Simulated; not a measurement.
# MgSn2, a composed functional: a self-consistent calculation at fixed positions

Program: an electronic-structure code (development build), plane waves with its own PAW datasets. The cell is a known structure type with other elements put in, then strained and with its atoms displaced. It was generated, and needn't be a real material.

## Input

Lengths are in Å, energies in eV and positions fractional. Keys for the starting density, mixing and convergence are left out.

```yaml
crystal:
  lattice:
    - [3.657512, -0.085227, 0.056311]
    - [-1.902564, 3.331302, 0.056072]
    - [0.092521, 0.159798, 5.879946]
  atoms:
    - { symbol: Mg, position: [0.021266, 0.986074, 0.956752] }
    - { symbol: Sn, position: [0.309878, 0.657097, 0.276221] }
    - { symbol: Sn, position: [0.718912, 0.348958, 0.761517] }
kpoints:
  mp_grid: { grid: [4, 4, 2], shift: [0, 0, 0] }
magnetization:
  spin_polarized: false
scf:
  occupations: { method: fermi_dirac }
hamiltonian:
  pseudopotentials: { kind: paw }
  xc:
    exchange: hjs_pbesol
    correlation: pbesol
    exx: { coeff: 0.306, omega: 0.242 }
basis:
  ecutwfc: 420
```

## Result

The hybrid ran on the mesh above. Its free energy and density were then corrected to a 6×6×3 mesh, by adding the change that a PBEsol run showed between the two meshes.

- Free energy: -13873.1595 eV per cell, -4624.3865 eV per atom (its zero depends on the PAW datasets)
- Valence electrons: 38
- k-points at the start of the run: 20
- Spin: not polarised

Electrons near each atom are the smooth valence density's integral over a sphere (radii in Å: Mg 1.40, Sn 1.40). The spheres may overlap, only waves up to 11 Å⁻¹ are summed, and the values aren't ionic charges.

| Atom | Electrons |
|---|---|
| Mg 1 | 9.57 |
| Sn 2 | 12.13 |
| Sn 3 | 12.42 |

Long-wave Fourier components of the smooth valence density, as its integral over the cell times exp(-iG·r), in electrons:

| h k l | d, Å | Re | Im |
|---|---|---|---|
| 0 0 1 | 5.872 | 7.47 | 2.56 |
| 0 1 0 | 3.282 | -2.54 | 0.82 |
| 1 -1 0 | 3.258 | -3.75 | -0.86 |
| 1 0 0 | 3.130 | 2.46 | -0.53 |
| 0 0 2 | 2.936 | -9.44 | 7.40 |
| 0 1 1 | 2.933 | 19.9 | 0.61 |
| 1 -1 1 | 2.852 | 19.1 | -2.01 |
| 1 -1 -1 | 2.846 | -5.47 | -3.83 |
| 1 0 1 | 2.826 | -7.44 | 3.98 |
| 0 1 -1 | 2.802 | -5.36 | -2.47 |
| 1 0 -1 | 2.703 | 20.4 | -2.25 |
| 0 1 2 | 2.249 | 10.7 | 2.10 |
| 1 0 2 | 2.201 | 9.65 | 1.05 |
| 1 -1 2 | 2.184 | 11.9 | -0.06 |

This state isn't known to be the ground state.
